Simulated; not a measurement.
# TbO2, LDA +U with spin-orbit coupling: a self-consistent calculation at fixed positions

Program: an electronic-structure code (development build), plane waves with its own PAW datasets. The cell is a known structure type with other elements put in, at an estimated volume. It was generated, and needn't be a real material.

## Input

Lengths are in Å, energies in eV and positions fractional. Keys for the starting density, mixing and convergence are left out.

```yaml
crystal:
  lattice:
    - [0.0, 2.55705211, 2.55705211]
    - [2.55705211, 0.0, 2.55705211]
    - [2.55705211, 2.55705211, 0.0]
  atoms:
    - { symbol: Tb, position: [0.0, 0.0, 0.0] }
    - { symbol: O, position: [0.25, 0.25, 0.25] }
    - { symbol: O, position: [0.75, 0.75, 0.75] }
kpoints:
  mp_grid: { grid: [6, 6, 6], shift: [0.0, 0.0, 0.0] }
magnetization:
  noncollinear: true
  spin_orbit: true
scf:
  occupations: { method: fermi_dirac }
hamiltonian:
  pseudopotentials: { kind: paw_fr }
  xc: lda
  hubbard:
    projectors: all-electron-ortho-atomic
    sites: [{ species: Tb, l: f, u: 4.53, j: 0.75 }]
basis:
  ecutwfc: 420
```

## Result

- Free energy: -10854.8579 eV per cell, -3618.2860 eV per atom (its zero depends on the PAW datasets)
- Energy extrapolated to zero smearing: -10854.7970 eV per cell
- Valence electrons: 31
- k-points at the start of the run: 112 (the crystal's symmetry wasn't imposed)
- Spin: spinor wavefunctions, with every site's spin moment under 0.01 μB

Electrons near each atom are the smooth valence density's integral over a sphere (radii in Å: Tb 1.40, O 0.95). The spheres may overlap, only waves up to 11 Å⁻¹ are summed, and the values aren't ionic charges.

| Atom | Electrons |
|---|---|
| Tb 1 | 17.26 |
| O 2 | 5.70 |
| O 3 | 5.70 |

Eigenvalues of the Hubbard occupation matrices (spin and orbital together):

- Tb 1 4f: 0.02 0.02 0.03 0.03 0.05 0.05 0.92 0.92 0.99 0.99 0.99 0.99 0.99 0.99

Long-wave Fourier components of the smooth valence density, as its integral over the cell times exp(-iG·r), in electrons:

| h k l | d, Å | Re | Im |
|---|---|---|---|
| 0 1 0 | 2.953 | 11.4 | 0.00 |
| 1 0 0 | 2.953 | 11.4 | 0.00 |
| 1 1 1 | 2.953 | 11.4 | 0.00 |
| 0 0 1 | 2.953 | 11.4 | 0.00 |
| 0 1 1 | 2.557 | 2.06 | 0.00 |
| 1 0 1 | 2.557 | 2.06 | 0.00 |
| 1 1 0 | 2.557 | 2.06 | 0.00 |
| 1 1 2 | 1.808 | 11.7 | 0.00 |
| 1 -1 0 | 1.808 | 11.6 | 0.00 |
| 0 1 -1 | 1.808 | 11.6 | 0.00 |
| 1 0 -1 | 1.808 | 11.6 | 0.00 |
| 1 2 1 | 1.808 | 11.7 | 0.00 |
| 2 1 1 | 1.808 | 11.7 | 0.00 |
| 0 2 1 | 1.542 | 4.81 | 0.00 |

A later search on this cell and these settings reached a state 1120 meV per atom lower, so the state above isn't the ground state. An open f shell has many self-consistent states, and a run often ends in a higher one.
